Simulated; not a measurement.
# SmBr3Cs, PBE +U with spin-orbit coupling: a self-consistent calculation at fixed positions

Program: an electronic-structure code (development build), plane waves with its own PAW datasets. The cell is a known structure type with other elements put in, at an estimated volume. It was generated, and needn't be a real material.

## Input

Lengths are in Å, energies in eV and positions fractional. Keys for the starting density, mixing and convergence are left out.

```yaml
crystal:
  lattice:
    - [6.2895381, 0.0, 0.0]
    - [0.0, 6.2895381, 0.0]
    - [0.0, 0.0, 6.2895381]
  atoms:
    - { symbol: Sm, position: [0.0, 0.0, 0.0] }
    - { symbol: Br, position: [0.5, 0.0, 0.0] }
    - { symbol: Br, position: [0.0, 0.5, 0.0] }
    - { symbol: Br, position: [0.0, 0.0, 0.5] }
    - { symbol: Cs, position: [0.5, 0.5, 0.5] }
kpoints:
  mp_grid: { grid: [3, 3, 3], shift: [0.5, 0.5, 0.5] }
magnetization:
  noncollinear: true
  spin_orbit: true
scf:
  occupations: { method: gaussian, width: 0.0538 }
hamiltonian:
  pseudopotentials: { kind: paw_fr }
  xc: pbe
  hubbard:
    projectors: all-electron-ortho-atomic
    sites: [{ species: Sm, l: f, u: 6.72, j: 0.55 }]
basis:
  ecutwfc: 420
```

## Result

- Free energy: -22286.0622 eV per cell, -4457.2124 eV per atom (its zero depends on the PAW datasets)
- Energy extrapolated to zero smearing: -22286.0622 eV per cell
- Valence electrons: 46
- k-points at the start of the run: 4
- Spin: spinor wavefunctions, with every site's spin moment under 0.01 μB

Electrons near each atom are the smooth valence density's integral over a sphere (radii in Å: Sm 1.40, Br 1.40, Cs 1.40). The spheres may overlap, only waves up to 11 Å⁻¹ are summed, and the values aren't ionic charges.

| Atom | Electrons |
|---|---|
| Sm 1 | 13.70 |
| Br 2 | 6.07 |
| Br 3 | 6.07 |
| Br 4 | 6.07 |
| Cs 5 | 6.66 |

Eigenvalues of the Hubbard occupation matrices (spin and orbital together):

- Sm 1 4f: 0.00 0.00 0.00 0.00 0.00 0.00 0.00 0.00 1.00 1.00 1.00 1.00 1.00 1.00

Long-wave Fourier components of the smooth valence density, as its integral over the cell times exp(-iG·r), in electrons:

| h k l | d, Å | Re | Im |
|---|---|---|---|
| 0 0 1 | 6.290 | 12.6 | 0.00 |
| 0 1 0 | 6.290 | 12.6 | 0.00 |
| 1 0 0 | 6.290 | 12.6 | 0.00 |
| 0 1 1 | 4.447 | 11.9 | 0.00 |
| 0 1 -1 | 4.447 | 11.9 | 0.00 |
| 1 0 1 | 4.447 | 11.9 | 0.00 |
| 1 0 -1 | 4.447 | 11.9 | 0.00 |
| 1 1 0 | 4.447 | 11.9 | 0.00 |
| 1 -1 0 | 4.447 | 11.9 | 0.00 |
| 1 1 1 | 3.631 | -5.50 | 0.00 |
| 1 1 -1 | 3.631 | -5.50 | 0.00 |
| 1 -1 1 | 3.631 | -5.50 | 0.00 |
| 1 -1 -1 | 3.631 | -5.50 | 0.00 |
| 0 0 2 | 3.145 | 22.0 | 0.00 |

A later search on this cell and these settings reached a state 395 meV per atom lower, so the state above isn't the ground state. An open f shell has many self-consistent states, and a run often ends in a higher one.
